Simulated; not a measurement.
# CH2F2, PBEsol: a self-consistent calculation at fixed positions

Program: an electronic-structure code (development build), plane waves with its own PAW datasets. The system is an isolated atom, molecule or cluster in a periodic box.

## Input

Lengths are in Å, energies in eV and positions fractional. Keys for the starting density, mixing and convergence are left out.

```yaml
crystal:
  lattice:
    - [12.764, 0.0, 0.0]
    - [0.0, 12.999616, 0.0]
    - [0.0, 0.0, 12.708095]
  atoms:
    - { symbol: C, position: [0.507595873, 0.499000334, 0.51002614] }
    - { symbol: H, position: [0.565202308, 0.5327388, 0.561880889] }
    - { symbol: H, position: [0.538320851, 0.463913867, 0.436710429] }
    - { symbol: F, position: [0.463398322, 0.42691705, 0.563289571] }
    - { symbol: F, position: [0.434797692, 0.57308295, 0.48884639] }
kpoints:
  mp_grid: { grid: [1, 1, 1], shift: [0.0, 0.0, 0.0] }
magnetization:
  spin_polarized: false
scf:
  occupations: { method: gaussian, width: 0.1504 }
  lower_state_search: "off"
hamiltonian:
  pseudopotentials: { kind: paw }
  xc: pbesol
basis:
  ecutwfc: 420
```

## Result

- Free energy: -1878.0202 eV per cell, -375.6040 eV per atom (its zero depends on the PAW datasets)
- Energy extrapolated to zero smearing: -1878.0202 eV per cell
- Valence electrons: 20
- k-points at the start of the run: 1
- Spin: not polarised

Electrons near each atom are the smooth valence density's integral over a sphere (radii in Å: C 1.06, H 0.66, F 0.96). The spheres may overlap, only waves up to 11 Å⁻¹ are summed, and the values aren't ionic charges.

| Atom | Electrons |
|---|---|
| C 1 | 5.50 |
| H 2 | 0.91 |
| H 3 | 0.87 |
| F 4 | 6.93 |
| F 5 | 6.83 |

Long-wave Fourier components of the smooth valence density, as its integral over the cell times exp(-iG·r), in electrons:

| h k l | d, Å | Re | Im |
|---|---|---|---|
| 0 1 0 | 13.000 | -18.1 | -0.02 |
| 1 0 0 | 12.764 | -18.7 | -3.66 |
| 0 0 1 | 12.708 | -18.9 | 2.45 |
| 1 1 0 | 9.108 | 17.5 | 3.37 |
| 1 -1 0 | 9.108 | 16.4 | 2.96 |
| 0 1 1 | 9.087 | 18.4 | -2.39 |
| 0 1 -1 | 9.087 | 15.8 | 1.96 |
| 1 0 1 | 9.006 | 18.0 | 1.16 |
| 1 0 -1 | 9.006 | 17.3 | 5.87 |
| 1 1 1 | 7.403 | -18.1 | -1.31 |
| 1 1 -1 | 7.403 | -15.0 | -4.72 |
| 1 -1 1 | 7.403 | -14.5 | -0.57 |
| 1 -1 -1 | 7.403 | -16.4 | -5.55 |
| 0 2 0 | 6.500 | 13.0 | 0.04 |

This state isn't known to be the ground state.
